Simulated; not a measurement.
# H2Pd2, PBE0: a self-consistent calculation at fixed positions

Program: an electronic-structure code (development build), plane waves with its own PAW datasets. The cell is strained, with displaced atoms. It was generated, and needn't be a real material.

## Input

Lengths are in Å, energies in eV and positions fractional. Keys for the starting density, mixing and convergence are left out.

```yaml
crystal:
  lattice:
    - [-2.081177, 0.016143, 2.077044]
    - [2.077159, -0.030316, 2.073026]
    - [-0.046459, 4.267624, -0.014174]
  atoms:
    - { symbol: H, position: [0.996185, 0.992894, 0.020149] }
    - { symbol: H, position: [0.537407, 0.524379, 0.517206] }
    - { symbol: Pd, position: [0.042384, 0.99034, 0.477302] }
    - { symbol: Pd, position: [0.444894, 0.617853, 0.018173] }
kpoints:
  mp_grid: { grid: [4, 4, 3], shift: [0, 0, 0] }
magnetization:
  spin_polarized: false
scf:
  occupations: { method: fermi_dirac, width: 0.0131 }
hamiltonian:
  pseudopotentials: { kind: paw }
  xc: pbe0
basis:
  ecutwfc: 420
```

## Result

The hybrid ran on the mesh above. Its free energy and density were then corrected to a 6×6×4 mesh, by adding the change that a PBE run showed between the two meshes.

- Free energy: -13981.2115 eV per cell, -3495.3029 eV per atom (its zero depends on the PAW datasets)
- Valence electrons: 38
- k-points at the start of the run: 26
- Spin: not polarised

Electrons near each atom are the smooth valence density's integral over a sphere (radii in Å: H 0.66, Pd 1.40). The spheres may overlap, only waves up to 11 Å⁻¹ are summed, and the values aren't ionic charges.

| Atom | Electrons |
|---|---|
| H 1 | 0.63 |
| H 2 | 0.56 |
| Pd 3 | 17.40 |
| Pd 4 | 17.45 |

Long-wave Fourier components of the smooth valence density, as the integral over the cell of the density times exp(-iG·r), in electrons:

| h k l | d, Å | Re | Im |
|---|---|---|---|
| 0 0 1 | 4.267 | 0.06 | -3.70 |
| 1 0 0 | 2.940 | 0.30 | -6.80 |
| 0 1 0 | 2.934 | 3.02 | 8.60 |
| 0 1 -1 | 2.441 | -16.4 | 6.52 |
| 1 0 1 | 2.433 | -17.9 | -1.27 |
| 1 0 -1 | 2.409 | -16.2 | -0.45 |
| 0 1 1 | 2.395 | -14.4 | 5.05 |
| 0 0 2 | 2.133 | 16.5 | 0.26 |
| 1 -1 0 | 2.079 | 11.9 | 4.39 |
| 1 1 0 | 2.075 | 15.7 | -4.73 |
| 1 -1 1 | 1.885 | -2.83 | 6.81 |
| 1 1 -1 | 1.871 | 0.16 | 0.61 |
| 1 1 1 | 1.861 | -0.78 | -2.69 |
| 1 -1 -1 | 1.853 | -3.47 | 9.13 |

This state isn't known to be the ground state.
